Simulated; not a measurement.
# AsHoF6, PBE: a self-consistent calculation at fixed positions

Program: an electronic-structure code (development build), plane waves with its own PAW datasets. The cell is a known structure type with other elements put in, then strained and with its atoms displaced. It was generated, and needn't be a real material.

## Input

Lengths are in Å, energies in eV and positions fractional. Keys for the starting density, mixing and convergence are left out.

```yaml
crystal:
  lattice:
    - [4.770006, 0.00746, -0.029857]
    - [-0.658122, 4.743626, 0.016641]
    - [-0.695881, -0.758034, 4.663444]
  atoms:
    - { symbol: As, position: [0.014754, 0.990019, 0.998234] }
    - { symbol: Ho, position: [0.536912, 0.482315, 0.525007] }
    - { symbol: F, position: [0.706368, 0.750438, 0.083954] }
    - { symbol: F, position: [0.092041, 0.72637, 0.699379] }
    - { symbol: F, position: [0.69744, 0.089793, 0.759019] }
    - { symbol: F, position: [0.212398, 0.250024, 0.923428] }
    - { symbol: F, position: [0.265585, 0.877925, 0.307859] }
    - { symbol: F, position: [0.942632, 0.325996, 0.320892] }
kpoints:
  mp_grid: { grid: [4, 4, 4], shift: [0.0, 0.5, 0.0] }
magnetization:
  spin_polarized: false
scf:
  occupations: { method: fermi_dirac }
  lower_state_search: "off"
hamiltonian:
  pseudopotentials: { kind: paw }
  xc: pbe
basis:
  ecutwfc: 420
```

## Result

- Free energy: -21025.6009 eV per cell, -2628.2001 eV per atom (its zero depends on the PAW datasets)
- Energy extrapolated to zero smearing: -21025.2038 eV per cell
- Valence electrons: 78
- k-points at the start of the run: 32
- Spin: not polarised

Electrons near each atom are the smooth valence density's integral over a sphere (radii in Å: As 1.40, Ho 1.40, F 0.96). The spheres may overlap, only waves up to 11 Å⁻¹ are summed, and the values aren't ionic charges.

| Atom | Electrons |
|---|---|
| As 1 | 16.09 |
| Ho 2 | 18.68 |
| F 3 | 6.73 |
| F 4 | 6.72 |
| F 5 | 6.73 |
| F 6 | 6.93 |
| F 7 | 6.70 |
| F 8 | 6.68 |

Long-wave Fourier components of the smooth valence density, as its integral over the cell times exp(-iG·r), in electrons:

| h k l | d, Å | Re | Im |
|---|---|---|---|
| 0 1 0 | 4.685 | 1.47 | 0.61 |
| 0 0 1 | 4.661 | -0.10 | 3.08 |
| 1 0 0 | 4.654 | 4.11 | 1.25 |
| 1 0 -1 | 3.623 | 22.4 | 0.47 |
| 1 -1 0 | 3.602 | 18.7 | -4.31 |
| 0 1 -1 | 3.600 | 23.2 | 0.71 |
| 0 1 1 | 3.071 | 26.2 | 1.40 |
| 1 1 0 | 3.066 | 19.3 | -4.21 |
| 1 0 1 | 3.040 | 18.2 | -4.09 |
| 1 -1 -1 | 2.868 | 8.84 | 4.66 |
| 1 1 -1 | 2.864 | 4.40 | -1.62 |
| 1 -1 1 | 2.832 | 11.4 | 8.04 |
| 0 2 0 | 2.343 | 4.99 | 6.42 |
| 1 1 1 | 2.339 | -28.0 | 4.00 |

This state isn't known to be the ground state.
